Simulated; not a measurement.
# NdSn3, PBE: a self-consistent calculation at fixed positions

Program: an electronic-structure code (development build), plane waves with its own PAW datasets. The cell is a known structure type with other elements put in, then strained and with its atoms displaced. It was generated, and needn't be a real material.

## Input

Lengths are in Å, energies in eV and positions fractional. Keys for the starting density, mixing and convergence are left out.

```yaml
crystal:
  lattice:
    - [4.965878, 0.087443, 0.017689]
    - [0.087443, 4.931516, -0.010073]
    - [0.017689, -0.010073, 4.969998]
  atoms:
    - { symbol: Nd, position: [0.982353, 0.937301, 0.100844] }
    - { symbol: Sn, position: [0.939969, 0.550651, 0.589209] }
    - { symbol: Sn, position: [0.516397, 0.078914, 0.419594] }
    - { symbol: Sn, position: [0.531466, 0.505614, 0.000926] }
kpoints:
  mp_grid: { grid: [4, 4, 4], shift: [0.5, 0.5, 0.0] }
magnetization:
  spin_polarized: false
scf:
  occupations: { method: fermi_dirac }
  lower_state_search: "off"
hamiltonian:
  pseudopotentials: { kind: paw }
  xc: pbe
basis:
  ecutwfc: 420
```

## Result

- Free energy: -25402.8016 eV per cell, -6350.7004 eV per atom (its zero depends on the PAW datasets)
- Energy extrapolated to zero smearing: -25402.4926 eV per cell
- Valence electrons: 56
- k-points at the start of the run: 32
- Spin: not polarised

Electrons near each atom are the smooth valence density's integral over a sphere (radii in Å: Nd 1.40, Sn 1.40). The spheres may overlap, only waves up to 11 Å⁻¹ are summed, and the values aren't ionic charges.

| Atom | Electrons |
|---|---|
| Nd 1 | 11.60 |
| Sn 2 | 12.20 |
| Sn 3 | 12.25 |
| Sn 4 | 12.22 |

Long-wave Fourier components of the smooth valence density, as the integral over the cell of the density times exp(-iG·r), in electrons:

| h k l | d, Å | Re | Im |
|---|---|---|---|
| 0 0 1 | 4.970 | 0.11 | -5.64 |
| 1 0 0 | 4.963 | -1.54 | 8.58 |
| 0 1 0 | 4.929 | -2.52 | 2.54 |
| 1 1 0 | 3.561 | -1.08 | 6.45 |
| 1 0 1 | 3.525 | -2.86 | 3.28 |
| 0 1 -1 | 3.507 | -1.33 | 17.0 |
| 1 0 -1 | 3.499 | -1.36 | -5.58 |
| 0 1 1 | 3.492 | -5.06 | -8.63 |
| 1 -1 0 | 3.437 | 0.90 | -12.9 |
| 1 1 1 | 2.898 | 28.6 | -7.15 |
| 1 1 -1 | 2.892 | 20.1 | 1.44 |
| 1 -1 1 | 2.838 | 23.8 | 0.96 |
| 1 -1 -1 | 2.817 | 23.1 | 7.31 |
| 0 0 2 | 2.485 | 14.8 | -5.15 |

This state isn't known to be the ground state. Spin polarisation was switched off, and a magnetic state may lie much lower.
